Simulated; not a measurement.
# PbCsBr3Na2N4P2, a composed functional: a self-consistent calculation at fixed positions

Program: an electronic-structure code (development build), plane waves with its own PAW datasets. The cell is a stack of two films. It was generated, and needn't be a real material.

## Input

Lengths are in Å, energies in eV and positions fractional. Keys for the starting density, mixing and convergence are left out.

```yaml
crystal:
  lattice:
    - [5.323125, 0.054167, 0.126748]
    - [-0.073993, -5.402884, 0.043678]
    - [0.249523, -0.086918, 10.462405]
  atoms:
    - { symbol: Pb, position: [0.634511, 0.316457, 0.466828] }
    - { symbol: Cs, position: [0.137895, 0.816178, 0.155672] }
    - { symbol: Br, position: [0.146225, 0.326969, 0.456326] }
    - { symbol: Br, position: [0.676546, 0.305949, 0.147742] }
    - { symbol: Br, position: [0.633139, 0.813719, 0.457382] }
    - { symbol: Na, position: [0.903248, 0.618901, 0.769238] }
    - { symbol: Na, position: [0.913338, 0.125898, 0.923046] }
    - { symbol: "N", position: [0.443875, 0.320648, 0.883495] }
    - { symbol: "N", position: [0.478923, 0.829327, 0.807961] }
    - { symbol: "N", position: [0.586177, 0.188698, 0.662871] }
    - { symbol: "N", position: [0.094469, 0.196856, 0.737385] }
    - { symbol: P, position: [0.384441, 0.1644, 0.773708] }
    - { symbol: P, position: [0.396801, 0.651863, 0.928381] }
kpoints:
  mp_grid: { grid: [4, 4, 2], shift: [0.5, 0.5, 0.0] }
magnetization:
  spin_polarized: false
scf:
  occupations: { method: fermi_dirac }
  lower_state_search: "off"
hamiltonian:
  pseudopotentials: { kind: paw }
  xc: { exchange: r2scan, correlation: pbe }
basis:
  ecutwfc: 500
```

## Result

- Free energy: -32018.4567 eV per cell, -2462.9582 eV per atom (its zero depends on the PAW datasets)
- Energy extrapolated to zero smearing: -32018.3705 eV per cell
- Valence electrons: 92
- k-points at the start of the run: 16
- Spin: not polarised

Electrons near each atom are the smooth valence density's integral over a sphere (radii in Å: Pb 1.40, Cs 1.40, Br 1.40, Na 1.40, N 1.02, P 1.39). The spheres may overlap, only waves up to 11 Å⁻¹ are summed, and the values aren't ionic charges.

| Atom | Electrons |
|---|---|
| Pb 1 | 12.05 |
| Cs 2 | 6.73 |
| Br 3 | 6.21 |
| Br 4 | 6.12 |
| Br 5 | 6.17 |
| Na 6 | 8.16 |
| Na 7 | 8.38 |
| N 8 | 5.27 |
| N 9 | 5.02 |
| N 10 | 5.09 |
| N 11 | 4.90 |
| P 12 | 8.07 |
| P 13 | 5.43 |

Long-wave Fourier components of the smooth valence density, as its integral over the cell times exp(-iG·r), in electrons:

| h k l | d, Å | Re | Im |
|---|---|---|---|
| 0 0 1 | 10.452 | -1.25 | 17.8 |
| 0 1 0 | 5.401 | -1.35 | -18.7 |
| 1 0 0 | 5.317 | -7.16 | 9.98 |
| 0 0 2 | 5.226 | 1.50 | 13.8 |
| 1 0 1 | 4.834 | 9.10 | -7.69 |
| 0 1 1 | 4.832 | 9.89 | 9.58 |
| 0 1 -1 | 4.765 | 1.50 | 5.74 |
| 1 0 -1 | 4.650 | 8.10 | -7.16 |
| 1 -1 0 | 3.836 | -4.08 | -7.12 |
| 1 0 2 | 3.820 | -8.66 | 3.50 |
| 0 1 2 | 3.789 | 1.27 | -11.5 |
| 1 1 0 | 3.744 | 7.61 | 1.92 |
| 0 1 -2 | 3.724 | -4.24 | -7.80 |
| 1 0 -2 | 3.641 | -5.90 | 8.59 |

This state isn't known to be the ground state.
